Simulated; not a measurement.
# ZrTa3O12K4, PBEsol +U: a self-consistent calculation at fixed positions

Program: an electronic-structure code (development build), plane waves with its own PAW datasets. The cell is a crystal's, with a point defect. It was generated, and needn't be a real material.

## Input

Lengths are in Å, energies in eV and positions fractional. Keys for the starting density, mixing and convergence are left out.

```yaml
crystal:
  lattice:
    - [4.0494282, 4.0494282, 0.0]
    - [-4.0494282, 4.0494282, 0.0]
    - [0.0, 0.0, 8.0988564]
  atoms:
    - { symbol: Zr, position: [0.0, 0.0, 0.01255958] }
    - { symbol: Ta, position: [0.0, 0.0, 0.48744042] }
    - { symbol: Ta, position: [0.5, 0.5, 0.0] }
    - { symbol: Ta, position: [0.5, 0.5, 0.5] }
    - { symbol: O, position: [0.246576643, 0.753423357, 0.0] }
    - { symbol: O, position: [0.25, 0.75, 0.5] }
    - { symbol: O, position: [0.753423357, 0.246576643, 0.0] }
    - { symbol: O, position: [0.75, 0.25, 0.5] }
    - { symbol: O, position: [0.246576643, 0.246576643, 0.0] }
    - { symbol: O, position: [0.25, 0.25, 0.5] }
    - { symbol: O, position: [0.753423357, 0.753423357, 0.0] }
    - { symbol: O, position: [0.75, 0.75, 0.5] }
    - { symbol: O, position: [0.0, 0.0, 0.246576643] }
    - { symbol: O, position: [0.0, 0.0, 0.753423357], spin: 1.0 }
    - { symbol: O, position: [0.5, 0.5, 0.25] }
    - { symbol: O, position: [0.5, 0.5, 0.75] }
    - { symbol: K, position: [0.5, 0.0, 0.25] }
    - { symbol: K, position: [0.5, 0.0, 0.75] }
    - { symbol: K, position: [0.0, 0.5, 0.25] }
    - { symbol: K, position: [0.0, 0.5, 0.75] }
kpoints:
  mp_grid: { grid: [3, 3, 3], shift: [0.5, 0.5, 0.0] }
magnetization:
  spin_polarized: true
scf:
  occupations: { method: fermi_dirac }
hamiltonian:
  pseudopotentials: { kind: paw }
  xc: pbesol
  hubbard:
    projectors: all-electron-ortho-atomic
    sites: [{ species: O, l: p, u_eff: 7.07 }]
basis:
  ecutwfc: 420
```

## Result

- Free energy: -46331.0596 eV per cell, -2316.5530 eV per atom (its zero depends on the PAW datasets)
- Energy extrapolated to zero smearing: -46331.0595 eV per cell
- Valence electrons: 159
- k-points at the start of the run: 14 (the crystal's symmetry wasn't imposed)
- Spin: collinear
- Total spin moment of the cell: about 1.0 μB

Electrons near each atom are the smooth valence density's integral over a sphere (radii in Å: Zr 1.40, Ta 1.40, O 0.95, K 1.40). The spheres may overlap, only waves up to 11 Å⁻¹ are summed, and the values aren't ionic charges. The spin moments are the program's own, from other spheres that don't overlap.

| Atom | Electrons | Spin moment, μB |
|---|---|---|
| Zr 1 | 10.91 | -0.01 |
| Ta 2 | 11.40 | -0.01 |
| Ta 3 | 11.29 | 0.00 |
| Ta 4 | 11.38 | 0.00 |
| O 5 | 5.82 | 0.03 |
| O 6 | 5.81 | 0.02 |
| O 7 | 5.82 | 0.03 |
| O 8 | 5.81 | 0.02 |
| O 9 | 5.83 | 0.00 |
| O 10 | 5.81 | 0.00 |
| O 11 | 5.83 | 0.00 |
| O 12 | 5.81 | 0.00 |
| O 13 | 5.91 | -0.01 |
| O 14 | 5.54 | 0.80 |
| O 15 | 5.81 | 0.00 |
| O 16 | 5.81 | 0.00 |
| K 17 | 7.91 | 0.00 |
| K 18 | 7.90 | 0.00 |
| K 19 | 7.91 | 0.00 |
| K 20 | 7.90 | 0.00 |

Long-wave Fourier components of the smooth valence density, as its integral over the cell times exp(-iG·r), in electrons:

| h k l | d, Å | Re | Im |
|---|---|---|---|
| 0 0 1 | 8.099 | -0.38 | -1.86 |
| 0 1 0 | 5.727 | -0.48 | 0.00 |
| 1 0 0 | 5.727 | -0.48 | 0.00 |
| 0 1 1 | 4.676 | 0.03 | -1.59 |
| 0 1 -1 | 4.676 | 0.03 | 1.59 |
| 1 0 1 | 4.676 | 0.03 | -1.59 |
| 1 0 -1 | 4.676 | 0.03 | 1.59 |
| 0 0 2 | 4.049 | 28.4 | 0.11 |
| 1 1 0 | 4.049 | 27.7 | 0.00 |
| 1 -1 0 | 4.049 | 28.0 | 0.00 |
| 1 1 1 | 3.622 | -0.35 | -1.42 |
| 1 1 -1 | 3.622 | -0.35 | 1.42 |
| 1 -1 1 | 3.622 | -0.34 | -1.28 |
| 1 -1 -1 | 3.622 | -0.34 | 1.28 |

This state isn't known to be the ground state.
